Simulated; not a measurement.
# Cu2CaSb2, LDA with spin-orbit coupling: a self-consistent calculation at fixed positions

Program: an electronic-structure code (development build), plane waves with its own PAW datasets. The cell is a known structure type with other elements put in, at an estimated volume. It was generated, and needn't be a real material.

## Input

Lengths are in Å, energies in eV and positions fractional. Keys for the starting density, mixing and convergence are left out.

```yaml
crystal:
  lattice:
    - [4.46265149, 0.0, 0.0]
    - [-2.23132574, 3.86477016, 0.0]
    - [0.0, 0.0, 7.50038973]
  atoms:
    - { symbol: Cu, position: [0.3333, 0.6667, 0.6307], spin: 1, spin_axis: [0.0, 0.0, 1.0] }
    - { symbol: Cu, position: [0.6667, 0.3333, 0.3693], spin: 1, spin_axis: [0.0, 0.0, 1.0] }
    - { symbol: Ca, position: [0.0, 0.0, 0.0] }
    - { symbol: Sb, position: [0.3333, 0.6667, 0.2571] }
    - { symbol: Sb, position: [0.6667, 0.3333, 0.7429] }
kpoints:
  mp_grid: { grid: [5, 5, 3], shift: [0.0, 0.0, 0.0] }
magnetization:
  noncollinear: true
  spin_orbit: true
scf:
  occupations: { method: fermi_dirac }
hamiltonian:
  pseudopotentials: { kind: paw_fr }
  xc: lda
basis:
  ecutwfc: 420
```

## Result

- Free energy: -27561.7070 eV per cell, -5512.3414 eV per atom (its zero depends on the PAW datasets)
- Energy extrapolated to zero smearing: -27561.6470 eV per cell
- Valence electrons: 78
- k-points at the start of the run: 24
- Spin: spinor wavefunctions, with every site's spin moment under 0.01 μB

Electrons near each atom are the smooth valence density's integral over a sphere (radii in Å: Cu 1.40, Ca 1.40, Sb 1.40). The spheres may overlap, only waves up to 11 Å⁻¹ are summed, and the values aren't ionic charges.

| Atom | Electrons |
|---|---|
| Cu 1 | 18.34 |
| Cu 2 | 18.34 |
| Ca 3 | 8.44 |
| Sb 4 | 13.16 |
| Sb 5 | 13.16 |

Long-wave Fourier components of the smooth valence density, as its integral over the cell times exp(-iG·r), in electrons:

| h k l | d, Å | Re | Im |
|---|---|---|---|
| 0 0 1 | 7.500 | -17.1 | 0.00 |
| 1 0 0 | 3.865 | -19.9 | 0.00 |
| 0 1 0 | 3.865 | -19.9 | 0.00 |
| 1 -1 0 | 3.865 | -20.0 | 0.00 |
| 0 0 2 | 3.750 | -16.5 | 0.00 |
| 0 1 1 | 3.436 | 14.5 | 0.00 |
| 0 1 -1 | 3.436 | 19.5 | 0.00 |
| 1 0 1 | 3.436 | 19.5 | 0.00 |
| 1 0 -1 | 3.436 | 14.5 | 0.00 |
| 1 -1 1 | 3.436 | 14.6 | 0.00 |
| 1 -1 -1 | 3.436 | 19.5 | 0.00 |
| 0 1 2 | 2.691 | 36.7 | 0.00 |
| 0 1 -2 | 2.691 | -8.48 | 0.00 |
| 1 0 2 | 2.691 | -8.48 | 0.00 |

This state isn't known to be the ground state.
